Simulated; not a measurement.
# SeRb2FCl5, a composed functional: a self-consistent calculation at fixed positions

Program: an electronic-structure code (development build), plane waves with its own PAW datasets. The cell is a crystal's, with a point defect. It was generated, and needn't be a real material.

## Input

Lengths are in Å, energies in eV and positions fractional. Keys for the starting density, mixing and convergence are left out.

```yaml
crystal:
  lattice:
    - [-0.014607, 5.02242, 4.997795]
    - [4.790589, -0.021197, 5.004385]
    - [4.858448, 5.09687, -0.089057]
  atoms:
    - { symbol: Se, position: [0.9925, 0.000269, 0.03438] }
    - { symbol: Rb, position: [0.300642, 0.229887, 0.242308] }
    - { symbol: Rb, position: [0.78336, 0.748975, 0.718127] }
    - { symbol: F, position: [0.752762, 0.243663, 0.255648] }
    - { symbol: Cl, position: [0.269934, 0.747555, 0.229901] }
    - { symbol: Cl, position: [0.206965, 0.779559, 0.768056] }
    - { symbol: Cl, position: [0.795159, 0.240375, 0.772114] }
    - { symbol: Cl, position: [0.26126, 0.232956, 0.742563] }
    - { symbol: Cl, position: [0.791869, 0.750298, 0.216606] }
kpoints:
  mp_grid: { grid: [3, 3, 3], shift: [0.0, 0.5, 0.5] }
magnetization:
  spin_polarized: false
scf:
  occupations: { method: fermi_dirac }
  lower_state_search: "off"
hamiltonian:
  pseudopotentials: { kind: paw }
  xc: { exchange: slater, correlation: pbe }
total_charge: -1
basis:
  ecutwfc: 420
```

## Result

- Free energy: -17519.5399 eV per cell, -1946.6155 eV per atom (its zero depends on the PAW datasets)
- Energy extrapolated to zero smearing: -17519.4705 eV per cell
- Valence electrons: 77
- k-points at the start of the run: 14
- Spin: not polarised

Electrons near each atom are the smooth valence density's integral over a sphere (radii in Å: Se 1.40, Rb 1.40, F 0.96, Cl 1.28). The spheres may overlap, only waves up to 11 Å⁻¹ are summed, and the values aren't ionic charges.

| Atom | Electrons |
|---|---|
| Se 1 | 15.03 |
| Rb 2 | 7.44 |
| Rb 3 | 7.44 |
| F 4 | 6.56 |
| Cl 5 | 6.15 |
| Cl 6 | 6.19 |
| Cl 7 | 6.18 |
| Cl 8 | 6.14 |
| Cl 9 | 6.19 |

Long-wave Fourier components of the smooth valence density, as its integral over the cell times exp(-iG·r), in electrons:

| h k l | d, Å | Re | Im |
|---|---|---|---|
| 0 0 1 | 5.838 | 15.5 | -3.78 |
| 0 1 0 | 5.731 | 17.0 | -0.94 |
| 1 0 0 | 5.725 | 16.8 | 1.45 |
| 1 1 1 | 5.702 | 17.7 | -3.74 |
| 1 0 1 | 5.069 | 13.1 | 1.89 |
| 1 1 0 | 5.044 | 12.9 | 3.21 |
| 0 1 1 | 4.831 | 10.2 | -1.42 |
| 0 1 -1 | 3.610 | 14.7 | 2.35 |
| 2 1 1 | 3.543 | 15.1 | 0.39 |
| 1 0 -1 | 3.518 | 10.8 | -1.68 |
| 1 1 2 | 3.516 | 10.9 | -0.38 |
| 1 -1 0 | 3.479 | 11.2 | -3.98 |
| 1 2 1 | 3.461 | 11.0 | -2.94 |
| 1 0 2 | 3.071 | 9.20 | -5.48 |

This state isn't known to be the ground state.
